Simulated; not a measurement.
# Nb2S2C, PBE: a self-consistent calculation at fixed positions

Program: an electronic-structure code (development build), plane waves with its own PAW datasets. The cell is strained, with displaced atoms. It was generated, and needn't be a real material.

## Input

Lengths are in Å, energies in eV and positions fractional. Keys for the starting density, mixing and convergence are left out.

```yaml
crystal:
  lattice:
    - [3.369148, -0.014183, 0.039928]
    - [-1.696857, 2.840343, -0.051367]
    - [0.104395, -0.094807, 8.689343]
  atoms:
    - { symbol: Nb, position: [0.345419, 0.658708, 0.154593], spin: 1, spin_axis: [-0.94277, 0.09276, 0.32027] }
    - { symbol: Nb, position: [0.623696, 0.298684, 0.855158], spin: 1, spin_axis: [-0.62481, -0.41959, 0.65845] }
    - { symbol: S, position: [0.329852, 0.692539, 0.658319] }
    - { symbol: S, position: [0.637091, 0.32912, 0.329199] }
    - { symbol: C, position: [0.006441, 0.980119, 0.015281] }
kpoints:
  mp_grid: { grid: [6, 6, 2], shift: [0.0, 0.5, 0.0] }
magnetization:
  noncollinear: true
  spin_orbit: false
scf:
  occupations: { method: methfessel_paxton, width: 0.0172 }
hamiltonian:
  pseudopotentials: { kind: paw }
  xc: pbe
basis:
  ecutwfc: 420
```

## Result

- Free energy: -11163.4542 eV per cell, -2232.6908 eV per atom (its zero depends on the PAW datasets)
- Energy extrapolated to zero smearing: -11163.4542 eV per cell
- Valence electrons: 42
- k-points at the start of the run: 36
- Spin: spinor wavefunctions, with every site's spin moment under 0.01 μB

Electrons near each atom are the smooth valence density's integral over a sphere (radii in Å: Nb 1.40, S 1.32, C 1.06). The spheres may overlap, only waves up to 11 Å⁻¹ are summed, and the values aren't ionic charges.

| Atom | Electrons |
|---|---|
| Nb 1 | 11.54 |
| Nb 2 | 11.32 |
| S 3 | 5.33 |
| S 4 | 5.49 |
| C 5 | 3.82 |

Long-wave Fourier components of the smooth valence density, as its integral over the cell times exp(-iG·r), in electrons:

| h k l | d, Å | Re | Im |
|---|---|---|---|
| 0 0 1 | 8.686 | 12.1 | -1.00 |
| 0 0 2 | 4.343 | -6.37 | -0.58 |
| 1 -1 0 | 2.906 | -5.69 | -0.62 |
| 0 0 3 | 2.895 | -5.11 | 1.04 |
| 1 0 0 | 2.885 | -8.77 | -1.18 |
| 0 1 0 | 2.833 | -5.05 | -0.31 |
| 1 -1 1 | 2.782 | 5.93 | -1.43 |
| 1 0 1 | 2.745 | -5.57 | -0.47 |
| 1 0 -1 | 2.730 | 3.12 | 0.32 |
| 1 -1 -1 | 2.730 | -5.33 | 0.52 |
| 0 1 -1 | 2.711 | -5.21 | -1.93 |
| 0 1 1 | 2.676 | 5.25 | 0.77 |
| 1 -1 2 | 2.451 | 15.3 | -0.81 |
| 1 0 2 | 2.413 | -5.03 | -0.87 |

This state isn't known to be the ground state.
